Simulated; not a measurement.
# Rh3Ti, a composed functional: a self-consistent calculation at fixed positions

Program: an electronic-structure code (development build), plane waves with its own PAW datasets. The cell is a known structure type with other elements put in, then strained and with its atoms displaced. It was generated, and needn't be a real material.

## Input

Lengths are in Å, energies in eV and positions fractional. Keys for the starting density, mixing and convergence are left out.

```yaml
crystal:
  lattice:
    - [3.805376, -0.035287, 0.025148]
    - [-0.035287, 3.785638, 0.02951]
    - [0.025148, 0.02951, 3.824539]
  atoms:
    - { symbol: Rh, position: [0.008671, 0.536797, 0.471794] }
    - { symbol: Rh, position: [0.50177, 0.993812, 0.501289] }
    - { symbol: Rh, position: [0.496464, 0.485716, 0.994335] }
    - { symbol: Ti, position: [0.979226, 0.012023, 0.016724] }
kpoints:
  mp_grid: { grid: [5, 5, 5], shift: [0.5, 0.0, 0.5] }
magnetization:
  spin_polarized: false
scf:
  occupations: { method: fermi_dirac }
  lower_state_search: "off"
hamiltonian:
  pseudopotentials: { kind: paw }
  xc:
    exchange: { pbe: { weight: 1.0, kappa: 0.911, mu: 0.2083 } }
    correlation: pbe
basis:
  ecutwfc: 420
```

## Result

- Free energy: -21688.2692 eV per cell, -5422.0673 eV per atom (its zero depends on the PAW datasets)
- Energy extrapolated to zero smearing: -21688.2110 eV per cell
- Valence electrons: 63
- k-points at the start of the run: 63
- Spin: not polarised

Electrons near each atom are the smooth valence density's integral over a sphere (radii in Å: Rh 1.40, Ti 1.40). The spheres may overlap, only waves up to 11 Å⁻¹ are summed, and the values aren't ionic charges.

| Atom | Electrons |
|---|---|
| Rh 1 | 16.56 |
| Rh 2 | 16.55 |
| Rh 3 | 16.53 |
| Ti 4 | 11.26 |

Long-wave Fourier components of the smooth valence density, as its integral over the cell times exp(-iG·r), in electrons:

| h k l | d, Å | Re | Im |
|---|---|---|---|
| 0 0 1 | 3.824 | -3.89 | -2.61 |
| 1 0 0 | 3.805 | -4.11 | 0.31 |
| 0 1 0 | 3.785 | -3.66 | 1.60 |
| 1 0 1 | 2.715 | -3.01 | -1.79 |
| 0 1 1 | 2.711 | -3.13 | -3.27 |
| 1 -1 0 | 2.709 | -3.08 | -0.52 |
| 1 0 -1 | 2.679 | -2.97 | 3.89 |
| 0 1 -1 | 2.669 | -3.80 | -4.60 |
| 1 1 0 | 2.658 | -2.69 | 3.89 |
| 1 -1 -1 | 2.212 | 28.1 | 0.54 |
| 1 -1 1 | 2.209 | 27.8 | 2.51 |
| 1 1 1 | 2.204 | 28.1 | 0.18 |
| 1 1 -1 | 2.162 | 26.6 | -1.65 |
| 0 0 2 | 1.912 | 22.5 | 1.55 |

This state isn't known to be the ground state.
